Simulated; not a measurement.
# B12, RPBE: a self-consistent calculation at fixed positions

Program: an electronic-structure code (development build), plane waves with its own PAW datasets. The cell is a crystal's, with a point defect. It was generated, and needn't be a real material.

## Input

Lengths are in Å, energies in eV and positions fractional. Keys for the starting density, mixing and convergence are left out.

```yaml
crystal:
  lattice:
    - [-0.155027, 3.92207, 3.61272]
    - [3.693889, -0.094555, 3.552248]
    - [3.742567, 3.910276, -0.143233]
  atoms:
    - { symbol: B, position: [0.501186, 0.505247, 0.837194] }
    - { symbol: B, position: [0.849553, 0.158867, 0.499704] }
    - { symbol: B, position: [0.501056, 0.490111, 0.16126] }
    - { symbol: B, position: [0.161178, 0.833919, 0.506031] }
    - { symbol: B, position: [0.853993, 0.489312, 0.488846] }
    - { symbol: B, position: [0.511812, 0.837062, 0.160659] }
    - { symbol: B, position: [0.16288, 0.500472, 0.498584] }
    - { symbol: B, position: [0.501068, 0.163669, 0.830259] }
    - { symbol: B, position: [0.842521, 0.507236, 0.151487] }
    - { symbol: B, position: [0.498115, 0.841236, 0.498511] }
    - { symbol: B, position: [0.156601, 0.498188, 0.836532] }
    - { symbol: B, position: [0.502212, 0.161361, 0.500971] }
kpoints:
  mp_grid: { grid: [4, 4, 4], shift: [0.0, 0.5, 0.5] }
magnetization:
  spin_polarized: false
scf:
  occupations: { method: fermi_dirac }
  lower_state_search: "off"
hamiltonian:
  pseudopotentials: { kind: paw }
  xc: rpbe
basis:
  ecutwfc: 420
```

## Result

- Free energy: -1879.9323 eV per cell, -156.6610 eV per atom (its zero depends on the PAW datasets)
- Energy extrapolated to zero smearing: -1879.8613 eV per cell
- Valence electrons: 36
- k-points at the start of the run: 32
- Spin: not polarised

Electrons near each atom are the smooth valence density's integral over a sphere (radii in Å: B 1.15). The spheres may overlap, only waves up to 11 Å⁻¹ are summed, and the values aren't ionic charges.

| Atom | Electrons |
|---|---|
| B 1 | 3.18 |
| B 2 | 3.22 |
| B 3 | 3.23 |
| B 4 | 3.24 |
| B 5 | 3.24 |
| B 6 | 3.13 |
| B 7 | 3.29 |
| B 8 | 3.17 |
| B 9 | 3.19 |
| B 10 | 3.25 |
| B 11 | 3.20 |
| B 12 | 3.28 |

Long-wave Fourier components of the smooth valence density, as its integral over the cell times exp(-iG·r), in electrons:

| h k l | d, Å | Re | Im |
|---|---|---|---|
| 1 0 0 | 4.474 | -5.50 | 0.00 |
| 0 0 1 | 4.460 | -5.89 | 0.06 |
| 0 1 0 | 4.370 | -5.81 | -0.10 |
| 1 1 1 | 4.232 | -5.58 | 0.12 |
| 1 0 1 | 3.962 | -0.42 | 0.33 |
| 0 1 1 | 3.790 | -0.70 | 0.29 |
| 1 1 0 | 3.649 | -0.68 | 0.17 |
| 1 -1 0 | 2.778 | -3.88 | 0.13 |
| 0 1 -1 | 2.715 | -3.67 | 0.03 |
| 1 0 -1 | 2.704 | -3.64 | 0.29 |
| 1 1 2 | 2.701 | -3.18 | -0.29 |
| 2 1 1 | 2.654 | -3.69 | -0.04 |
| 1 2 1 | 2.559 | -3.07 | -0.03 |
| 1 -1 1 | 2.381 | 2.77 | -0.26 |

This state isn't known to be the ground state.
